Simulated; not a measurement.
# Pb2Pd2O4, r2SCAN with spin-orbit coupling: a self-consistent calculation at fixed positions

Program: an electronic-structure code (development build), plane waves with its own PAW datasets. The cell is strained, with displaced atoms. It was generated, and needn't be a real material.

## Input

Lengths are in Å, energies in eV and positions fractional. Keys for the starting density, mixing and convergence are left out.

```yaml
crystal:
  lattice:
    - [-0.029073, 0.003821, 4.552559]
    - [4.590868, -2.715226, 2.24453]
    - [4.56822, 2.625664, -2.30355]
  atoms:
    - { symbol: Pb, position: [0.024026, 0.752289, 0.255421] }
    - { symbol: Pb, position: [0.981831, 0.251267, 0.740846] }
    - { symbol: Pd, position: [0.486472, 0.991805, 0.505062], spin: 1, spin_axis: [0.79439, 0.45659, -0.40058] }
    - { symbol: Pd, position: [0.50991, 0.487566, 0.005599], spin: 1, spin_axis: [0.79439, 0.45659, -0.40058] }
    - { symbol: O, position: [0.005681, 0.342147, 0.363666] }
    - { symbol: O, position: [0.510723, 0.151157, 0.150288] }
    - { symbol: O, position: [0.994475, 0.65606, 0.632862] }
    - { symbol: O, position: [0.518705, 0.847863, 0.858523] }
kpoints:
  mp_grid: { grid: [5, 4, 4], shift: [0.5, 0.0, 0.0] }
magnetization:
  noncollinear: true
  spin_orbit: true
scf:
  occupations: { method: fermi_dirac }
hamiltonian:
  pseudopotentials: { kind: paw_fr }
  xc: r2scan
basis:
  ecutwfc: 500
```

## Result

- Free energy: -40001.9356 eV per cell, -5000.2419 eV per atom (its zero depends on the PAW datasets)
- Energy extrapolated to zero smearing: -40001.9300 eV per cell
- Valence electrons: 88
- k-points at the start of the run: 80
- Spin: spinor wavefunctions, with every site's spin moment under 0.01 μB

Electrons near each atom are the smooth valence density's integral over a sphere (radii in Å: Pb 1.40, Pd 1.40, O 0.95). The spheres may overlap, only waves up to 11 Å⁻¹ are summed, and the values aren't ionic charges.

| Atom | Electrons |
|---|---|
| Pb 1 | 12.15 |
| Pb 2 | 12.13 |
| Pd 3 | 17.79 |
| Pd 4 | 17.77 |
| O 5 | 5.78 |
| O 6 | 5.76 |
| O 7 | 5.75 |
| O 8 | 5.77 |

Long-wave Fourier components of the smooth valence density, as the integral over the cell of the density times exp(-iG·r), in electrons:

| h k l | d, Å | Re | Im |
|---|---|---|---|
| 0 1 0 | 4.655 | 0.39 | -0.40 |
| 0 1 1 | 4.579 | -14.6 | -0.89 |
| 0 0 1 | 4.577 | -1.50 | -0.32 |
| 1 0 -1 | 4.097 | -10.7 | 2.41 |
| 1 1 0 | 4.056 | -9.11 | -1.22 |
| 1 0 0 | 3.468 | -8.57 | 0.26 |
| 1 1 -1 | 3.463 | 8.36 | 4.03 |
| 1 -1 -1 | 2.795 | 35.8 | -0.83 |
| 1 2 0 | 2.766 | -35.4 | -2.72 |
| 1 0 -2 | 2.758 | -34.1 | -1.18 |
| 1 1 1 | 2.735 | 35.1 | 0.36 |
| 0 2 1 | 2.673 | 0.61 | 0.83 |
| 0 1 -1 | 2.672 | -17.8 | -1.59 |
| 0 1 2 | 2.629 | -1.55 | 0.40 |

This state isn't known to be the ground state.
